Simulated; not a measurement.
# Ti4Cl4O4, r2SCAN: a self-consistent calculation at fixed positions

Program: an electronic-structure code (development build), plane waves with its own PAW datasets. The cell matches entry 1538554 of the Crystallography Open Database, at 0.960 times its volume per atom.

## Input

Lengths are in Å, energies in eV and positions fractional. Keys for the starting density, mixing and convergence are left out.

```yaml
crystal:
  lattice:
    - [7.47829959, 0.0, 0.0]
    - [0.0, 3.33465074, 0.0]
    - [0.0, 0.0, 7.92226197]
  atoms:
    - { symbol: Ti, position: [0.0, 0.5, 0.122] }
    - { symbol: Ti, position: [0.5, 0.5, 0.122] }
    - { symbol: Ti, position: [0.25, 0.0, 0.878] }
    - { symbol: Ti, position: [0.75, 0.0, 0.878] }
    - { symbol: Cl, position: [0.0, 0.0, 0.32] }
    - { symbol: Cl, position: [0.5, 0.0, 0.32] }
    - { symbol: Cl, position: [0.25, 0.5, 0.68] }
    - { symbol: Cl, position: [0.75, 0.5, 0.68] }
    - { symbol: O, position: [0.0, 0.0, 0.935] }
    - { symbol: O, position: [0.5, 0.0, 0.935] }
    - { symbol: O, position: [0.25, 0.5, 0.065] }
    - { symbol: O, position: [0.75, 0.5, 0.065] }
kpoints:
  mp_grid: { grid: [3, 5, 3], shift: [0.5, 0.5, 0.0] }
magnetization:
  spin_polarized: true
scf:
  occupations: { method: gaussian, width: 0.1628 }
hamiltonian:
  pseudopotentials: { kind: paw }
  xc: r2scan
basis:
  ecutwfc: 500
```

## Result

- Free energy: -16646.2793 eV per cell, -1387.1899 eV per atom (its zero depends on the PAW datasets)
- Energy extrapolated to zero smearing: -16646.2505 eV per cell
- Valence electrons: 100
- k-points at the start of the run: 12
- Spin: collinear
- Total spin moment of the cell: about 4.0 μB

Electrons near each atom are the smooth valence density's integral over a sphere (radii in Å: Ti 1.40, Cl 1.28, O 0.95). The spheres may overlap, only waves up to 11 Å⁻¹ are summed, and the values aren't ionic charges. The spin moments are the program's own, from other spheres that don't overlap.

| Atom | Electrons | Spin moment, μB |
|---|---|---|
| Ti 1 | 11.54 | 0.66 |
| Ti 2 | 11.54 | 0.66 |
| Ti 3 | 11.54 | 0.66 |
| Ti 4 | 11.54 | 0.66 |
| Cl 5 | 6.37 | 0.01 |
| Cl 6 | 6.37 | 0.01 |
| Cl 7 | 6.37 | 0.01 |
| Cl 8 | 6.37 | 0.01 |
| O 9 | 5.82 | -0.01 |
| O 10 | 5.82 | -0.01 |
| O 11 | 5.82 | -0.01 |
| O 12 | 5.82 | -0.01 |

Long-wave Fourier components of the smooth valence density, as its integral over the cell times exp(-iG·r), in electrons:

| h k l | d, Å | Re | Im |
|---|---|---|---|
| 0 0 1 | 7.922 | 41.8 | 0.00 |
| 0 0 2 | 3.961 | 3.25 | 0.00 |
| 2 0 1 | 3.381 | 0.00 | -29.0 |
| 2 0 -1 | 3.381 | 0.00 | 29.0 |
| 0 1 1 | 3.074 | 0.00 | 14.4 |
| 0 1 -1 | 3.074 | 0.00 | -14.4 |
| 2 0 2 | 2.719 | 0.00 | -5.44 |
| 2 0 -2 | 2.719 | 0.00 | 5.44 |
| 0 0 3 | 2.641 | -0.80 | 0.00 |
| 0 1 2 | 2.551 | 0.00 | 45.0 |
| 0 1 -2 | 2.551 | 0.00 | -45.0 |
| 2 1 0 | 2.489 | 1.10 | 0.00 |
| 2 -1 0 | 2.489 | 1.10 | 0.00 |
| 2 1 1 | 2.374 | -7.05 | 0.00 |

This state isn't known to be the ground state.
